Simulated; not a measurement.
# Cs2SbAgCl6, revPBE: a self-consistent calculation at fixed positions

Program: an electronic-structure code (development build), plane waves with its own PAW datasets. The cell is strained, with displaced atoms. It was generated, and needn't be a real material.

## Input

Lengths are in Å, energies in eV and positions fractional. Keys for the starting density, mixing and convergence are left out.

```yaml
crystal:
  lattice:
    - [0.046252, 5.155068, 5.109507]
    - [5.225538, -0.050892, 5.206651]
    - [5.12737, 5.154045, 0.047276]
  atoms:
    - { symbol: Cs, position: [0.244928, 0.250501, 0.23943] }
    - { symbol: Cs, position: [0.745153, 0.755833, 0.745883] }
    - { symbol: Sb, position: [0.997471, 0.998995, 0.996846] }
    - { symbol: Ag, position: [0.514873, 0.486951, 0.518707] }
    - { symbol: Cl, position: [0.732129, 0.268504, 0.239823] }
    - { symbol: Cl, position: [0.243546, 0.75709, 0.234612] }
    - { symbol: Cl, position: [0.237347, 0.746966, 0.780488] }
    - { symbol: Cl, position: [0.765058, 0.239294, 0.757869] }
    - { symbol: Cl, position: [0.224666, 0.232813, 0.784779] }
    - { symbol: Cl, position: [0.74259, 0.747407, 0.262378] }
kpoints:
  mp_grid: { grid: [3, 3, 3], shift: [0.5, 0.5, 0.0] }
magnetization:
  spin_polarized: false
scf:
  occupations: { method: fermi_dirac }
  lower_state_search: "off"
hamiltonian:
  pseudopotentials: { kind: paw }
  xc: revpbe
basis:
  ecutwfc: 420
```

## Result

- Free energy: -31946.6041 eV per cell, -3194.6604 eV per atom (its zero depends on the PAW datasets)
- Energy extrapolated to zero smearing: -31946.6039 eV per cell
- Valence electrons: 94
- k-points at the start of the run: 14
- Spin: not polarised

Electrons near each atom are the smooth valence density's integral over a sphere (radii in Å: Cs 1.40, Sb 1.40, Ag 1.40, Cl 1.28). The spheres may overlap, only waves up to 11 Å⁻¹ are summed, and the values aren't ionic charges.

| Atom | Electrons |
|---|---|
| Cs 1 | 6.71 |
| Cs 2 | 6.71 |
| Sb 3 | 13.15 |
| Ag 4 | 17.99 |
| Cl 5 | 6.27 |
| Cl 6 | 6.28 |
| Cl 7 | 6.31 |
| Cl 8 | 6.33 |
| Cl 9 | 6.32 |
| Cl 10 | 6.30 |

Long-wave Fourier components of the smooth valence density, as its integral over the cell times exp(-iG·r), in electrons:

| h k l | d, Å | Re | Im |
|---|---|---|---|
| 0 1 0 | 6.048 | -3.62 | -1.20 |
| 1 1 1 | 5.970 | -2.36 | 2.63 |
| 1 0 0 | 5.898 | -2.96 | 1.88 |
| 0 0 1 | 5.896 | -0.72 | 1.88 |
| 1 0 1 | 5.180 | 27.3 | -4.03 |
| 0 1 1 | 5.152 | 27.6 | 0.10 |
| 1 1 0 | 5.133 | 27.7 | -1.53 |
| 1 2 1 | 3.688 | 23.9 | 0.18 |
| 1 -1 0 | 3.671 | 23.7 | -2.55 |
| 0 1 -1 | 3.663 | 23.6 | 0.54 |
| 1 1 2 | 3.635 | 23.4 | -2.76 |
| 2 1 1 | 3.629 | 23.3 | -2.00 |
| 1 0 -1 | 3.586 | 23.9 | -3.79 |
| 1 -1 1 | 3.144 | -5.99 | 3.91 |

This state isn't known to be the ground state.
